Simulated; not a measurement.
# AuPbTb, PBE: a self-consistent calculation at fixed positions

Program: an electronic-structure code (development build), plane waves with its own PAW datasets. The cell is strained, with displaced atoms. It was generated, and needn't be a real material.

## Input

Lengths are in Å, energies in eV and positions fractional. Keys for the starting density, mixing and convergence are left out.

```yaml
crystal:
  lattice:
    - [0.092461, 3.602926, 3.424439]
    - [3.426301, 0.210978, 3.305921]
    - [3.4437, 3.501809, 0.193578]
  atoms:
    - { symbol: Au, position: [0.251077, 0.24882, 0.201142], spin: 0.0 }
    - { symbol: Pb, position: [0.043881, 0.954258, 0.922958], spin: 0.0 }
    - { symbol: Tb, position: [0.4834, 0.526311, 0.537783], spin: 6.0 }
kpoints:
  mp_grid: { grid: [5, 5, 5], shift: [0.0, 0.0, 0.5] }
magnetization:
  spin_polarized: true
scf:
  occupations: { method: methfessel_paxton, width: 0.011 }
hamiltonian:
  pseudopotentials: { kind: paw }
  xc: pbe
basis:
  ecutwfc: 420
```

## Result

- Free energy: -34999.4716 eV per cell, -11666.4905 eV per atom (its zero depends on the PAW datasets)
- Energy extrapolated to zero smearing: -34999.4716 eV per cell
- Valence electrons: 52
- k-points at the start of the run: 63
- Spin: collinear
- Total spin moment of the cell: about 6.0 μB

Electrons near each atom are the smooth valence density's integral over a sphere (radii in Å: Au 1.40, Pb 1.40, Tb 1.40). The spheres may overlap, only waves up to 11 Å⁻¹ are summed, and the values aren't ionic charges. The spin moments are the program's own, from other spheres that don't overlap.

| Atom | Electrons | Spin moment, μB |
|---|---|---|
| Au 1 | 18.18 | 0.00 |
| Pb 2 | 12.28 | 0.00 |
| Tb 3 | 17.00 | 5.80 |

Long-wave Fourier components of the smooth valence density, as its integral over the cell times exp(-iG·r), in electrons:

| h k l | d, Å | Re | Im |
|---|---|---|---|
| 1 1 1 | 4.076 | -9.26 | 22.6 |
| 1 0 0 | 3.933 | -4.66 | -18.2 |
| 0 0 1 | 3.772 | -0.64 | -5.76 |
| 0 1 0 | 3.751 | -4.28 | -9.01 |
| 1 0 1 | 3.434 | 8.48 | -3.80 |
| 0 1 1 | 3.387 | 5.28 | -3.13 |
| 1 1 0 | 3.257 | 7.82 | -0.67 |
| 2 1 1 | 2.481 | 24.6 | 2.23 |
| 1 1 2 | 2.449 | 19.2 | 5.35 |
| 1 -1 0 | 2.375 | 22.7 | -0.61 |
| 1 2 1 | 2.372 | 20.9 | 2.53 |
| 1 0 -1 | 2.324 | 20.8 | -3.38 |
| 0 1 -1 | 2.261 | 21.9 | -2.89 |
| 2 1 2 | 2.137 | 0.46 | 0.29 |

This state isn't known to be the ground state. An open f shell has many self-consistent states, and a run often ends in a higher one.
